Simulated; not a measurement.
# F12Tb4, PBE: a self-consistent calculation at fixed positions

Program: an electronic-structure code (development build), plane waves with its own PAW datasets. The cell matches entry 1530594 of the Crystallography Open Database, at 1.028 times its volume per atom.

## Input

Lengths are in Å, energies in eV and positions fractional. Keys for the starting density, mixing and convergence are left out.

```yaml
crystal:
  lattice:
    - [6.572794, 0.0, 0.0]
    - [0.0, 7.012797, 0.0]
    - [0.0, 0.0, 4.424248]
  atoms:
    - { symbol: F, position: [0.522, 0.25, 0.584] }
    - { symbol: F, position: [0.978, 0.75, 0.084] }
    - { symbol: F, position: [0.022, 0.25, 0.916] }
    - { symbol: F, position: [0.478, 0.75, 0.416] }
    - { symbol: Tb, position: [0.368, 0.25, 0.061] }
    - { symbol: Tb, position: [0.132, 0.75, 0.561] }
    - { symbol: Tb, position: [0.868, 0.25, 0.439] }
    - { symbol: Tb, position: [0.632, 0.75, 0.939] }
    - { symbol: F, position: [0.165, 0.066, 0.384] }
    - { symbol: F, position: [0.335, 0.934, 0.884] }
    - { symbol: F, position: [0.665, 0.434, 0.116] }
    - { symbol: F, position: [0.835, 0.566, 0.616] }
    - { symbol: F, position: [0.835, 0.934, 0.616] }
    - { symbol: F, position: [0.665, 0.066, 0.116] }
    - { symbol: F, position: [0.335, 0.566, 0.884] }
    - { symbol: F, position: [0.165, 0.434, 0.384] }
kpoints:
  mp_grid: { grid: [3, 3, 4], shift: [0.0, 0.5, 0.0] }
magnetization:
  spin_polarized: false
scf:
  occupations: { method: fermi_dirac }
  lower_state_search: "off"
hamiltonian:
  pseudopotentials: { kind: paw }
  xc: pbe
basis:
  ecutwfc: 420
```

## Result

- Free energy: -49481.8335 eV per cell, -3092.6146 eV per atom (its zero depends on the PAW datasets)
- Energy extrapolated to zero smearing: -49480.1644 eV per cell
- Valence electrons: 160
- k-points at the start of the run: 12
- Spin: not polarised

Electrons near each atom are the smooth valence density's integral over a sphere (radii in Å: F 0.96, Tb 1.40). The spheres may overlap, only waves up to 11 Å⁻¹ are summed, and the values aren't ionic charges.

| Atom | Electrons |
|---|---|
| F 1 | 6.71 |
| F 2 | 6.71 |
| F 3 | 6.71 |
| F 4 | 6.71 |
| Tb 5 | 16.68 |
| Tb 6 | 16.68 |
| Tb 7 | 16.68 |
| Tb 8 | 16.68 |
| F 9 | 6.73 |
| F 10 | 6.73 |
| F 11 | 6.73 |
| F 12 | 6.73 |
| F 13 | 6.73 |
| F 14 | 6.73 |
| F 15 | 6.73 |
| F 16 | 6.73 |

Long-wave Fourier components of the smooth valence density, as its integral over the cell times exp(-iG·r), in electrons:

| h k l | d, Å | Re | Im |
|---|---|---|---|
| 0 1 1 | 3.742 | -20.7 | 0.00 |
| 0 1 -1 | 3.742 | 20.7 | 0.00 |
| 1 0 1 | 3.670 | -30.5 | 0.00 |
| 1 0 -1 | 3.670 | -30.5 | 0.00 |
| 0 2 0 | 3.506 | -42.8 | 0.00 |
| 2 0 0 | 3.286 | -4.24 | 0.00 |
| 1 1 1 | 3.252 | -24.3 | 0.00 |
| 1 1 -1 | 3.252 | -24.3 | 0.00 |
| 1 -1 1 | 3.252 | 24.3 | 0.00 |
| 1 -1 -1 | 3.252 | 24.3 | 0.00 |
| 2 1 0 | 2.976 | 24.2 | 0.00 |
| 2 -1 0 | 2.976 | -24.2 | 0.00 |
| 2 0 1 | 2.638 | -5.58 | 0.00 |
| 2 0 -1 | 2.638 | 5.58 | 0.00 |

This state isn't known to be the ground state.
